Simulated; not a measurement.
# LiF6Pd, LDA with spin-orbit coupling: a self-consistent calculation at fixed positions

Program: an electronic-structure code (development build), plane waves with its own PAW datasets. The cell is a known structure type with other elements put in, then strained and with its atoms displaced. It was generated, and needn't be a real material.

## Input

Lengths are in Å, energies in eV and positions fractional. Keys for the starting density, mixing and convergence are left out.

```yaml
crystal:
  lattice:
    - [2.485304, 4.312493, 0.000708]
    - [-2.491497, 4.316069, -0.001856]
    - [-2.48703, 1.439258, 4.660516]
  atoms:
    - { symbol: Li, position: [0.504128, 0.00583, 0.49033] }
    - { symbol: F, position: [0.254659, 0.84581, 0.785389] }
    - { symbol: F, position: [0.912726, 0.447866, 0.793166] }
    - { symbol: F, position: [0.618358, 0.116683, 0.787597] }
    - { symbol: F, position: [0.745237, 0.156834, 0.20576] }
    - { symbol: F, position: [0.086783, 0.556804, 0.205881] }
    - { symbol: F, position: [0.347828, 0.897146, 0.206783] }
    - { symbol: Pd, position: [0.989881, 0.005664, 0.99554], spin: 1, spin_axis: [-0.45424, 0.26287, 0.85121] }
kpoints:
  mp_grid: { grid: [5, 5, 4], shift: [0.5, 0.5, 0.0] }
magnetization:
  noncollinear: true
  spin_orbit: true
scf:
  occupations: { method: fermi_dirac }
hamiltonian:
  pseudopotentials: { kind: paw_fr }
  xc: lda
basis:
  ecutwfc: 420
```

## Result

- Free energy: -11806.0384 eV per cell, -1475.7548 eV per atom (its zero depends on the PAW datasets)
- Energy extrapolated to zero smearing: -11805.9389 eV per cell
- Valence electrons: 63
- k-points at the start of the run: 100
- Spin: spinor wavefunctions
- Total spin moment of the cell: about (0.0, 0.0, 0.0) μB

Electrons near each atom are the smooth valence density's integral over a sphere (radii in Å: Li 1.40, F 0.96, Pd 1.40). The spheres may overlap, only waves up to 11 Å⁻¹ are summed, and the values aren't ionic charges. The spin moments are the program's own, under a smooth weight round each atom that overlaps its neighbours', so an atom can show some of a neighbour's spin and they needn't add up to the total.

| Atom | Electrons | Spin moment (x, y, z), μB |
|---|---|---|
| Li 1 | 2.86 | 0.00, 0.00, 0.00 |
| F 2 | 6.65 | 0.00, 0.00, 0.00 |
| F 3 | 6.71 | 0.00, 0.00, 0.01 |
| F 4 | 6.66 | 0.00, 0.00, 0.00 |
| F 5 | 6.70 | 0.00, 0.00, 0.00 |
| F 6 | 6.72 | 0.00, 0.00, 0.01 |
| F 7 | 6.69 | 0.00, 0.00, 0.00 |
| Pd 8 | 19.29 | -0.01, 0.00, 0.01 |

Long-wave Fourier components of the smooth valence density, as its integral over the cell times exp(-iG·r), in electrons:

| h k l | d, Å | Re | Im |
|---|---|---|---|
| 0 0 1 | 4.662 | 21.9 | 0.44 |
| 1 1 0 | 4.123 | 13.3 | 0.51 |
| 0 1 1 | 4.121 | 14.1 | -0.57 |
| 1 0 0 | 4.118 | 13.5 | 0.06 |
| 0 1 0 | 3.673 | 19.3 | -0.81 |
| 1 1 1 | 3.671 | 19.1 | -0.11 |
| 1 0 -1 | 3.667 | 18.4 | 1.18 |
| 1 1 -1 | 2.717 | 8.71 | 0.51 |
| 1 0 1 | 2.716 | 9.99 | 0.14 |
| 0 1 2 | 2.715 | 9.20 | -0.13 |
| 1 2 1 | 2.492 | -3.48 | 0.09 |
| 2 1 0 | 2.489 | -2.85 | -0.41 |
| 1 -1 -1 | 2.488 | -1.08 | 0.56 |
| 0 1 -1 | 2.348 | 6.74 | -0.39 |

This state isn't known to be the ground state.
